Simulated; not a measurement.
# COH4, r2SCAN: a self-consistent calculation at fixed positions

Program: an electronic-structure code (development build), plane waves with its own PAW datasets. The system is an isolated atom, molecule or cluster in a periodic box.

## Input

Lengths are in Å, energies in eV and positions fractional. Keys for the starting density, mixing and convergence are left out.

```yaml
crystal:
  lattice:
    - [12.809657, 0.0, 0.0]
    - [0.0, 12.396187, 0.0]
    - [0.0, 0.0, 12.936699]
  atoms:
    - { symbol: C, position: [0.506443526, 0.514026977, 0.467828628] }
    - { symbol: O, position: [0.485064197, 0.555606389, 0.567706965] }
    - { symbol: H, position: [0.468782883, 0.433555363, 0.458762501] }
    - { symbol: H, position: [0.580438939, 0.51204694, 0.444904961] }
    - { symbol: H, position: [0.465947256, 0.566444637, 0.41544086] }
    - { symbol: H, position: [0.419561061, 0.552247749, 0.58455914] }
kpoints:
  mp_grid: { grid: [1, 1, 1], shift: [0.0, 0.0, 0.0] }
magnetization:
  spin_polarized: false
scf:
  occupations: { method: fixed }
  lower_state_search: "off"
hamiltonian:
  pseudopotentials: { kind: paw }
  xc: r2scan
basis:
  ecutwfc: 500
```

## Result

- Free energy: -883.2504 eV per cell, -147.2084 eV per atom (its zero depends on the PAW datasets)
- Valence electrons: 14
- k-points at the start of the run: 1
- Spin: not polarised

Electrons near each atom are the smooth valence density's integral over a sphere (radii in Å: C 1.06, O 0.95, H 0.66). The spheres may overlap, only waves up to 11 Å⁻¹ are summed, and the values aren't ionic charges.

| Atom | Electrons |
|---|---|
| C 1 | 4.86 |
| O 2 | 6.09 |
| H 3 | 0.87 |
| H 4 | 1.02 |
| H 5 | 0.92 |
| H 6 | 1.36 |

Long-wave Fourier components of the smooth valence density, as its integral over the cell times exp(-iG·r), in electrons:

| h k l | d, Å | Re | Im |
|---|---|---|---|
| 0 0 1 | 12.937 | -12.7 | 1.16 |
| 1 0 0 | 12.810 | -13.4 | -0.69 |
| 0 1 0 | 12.396 | -13.0 | 2.79 |
| 1 0 1 | 9.102 | 12.6 | -0.56 |
| 1 0 -1 | 9.102 | 11.8 | 1.74 |
| 0 1 1 | 8.950 | 11.0 | -3.49 |
| 0 1 -1 | 8.950 | 12.6 | -1.43 |
| 1 1 0 | 8.908 | 12.7 | -2.09 |
| 1 -1 0 | 8.908 | 12.2 | 3.29 |
| 1 1 1 | 7.337 | -11.2 | 3.00 |
| 1 1 -1 | 7.337 | -12.0 | 0.73 |
| 1 -1 1 | 7.337 | -12.3 | -1.97 |
| 1 -1 -1 | 7.337 | -9.95 | -3.78 |
| 0 0 2 | 6.468 | 9.28 | -1.89 |

This state isn't known to be the ground state.
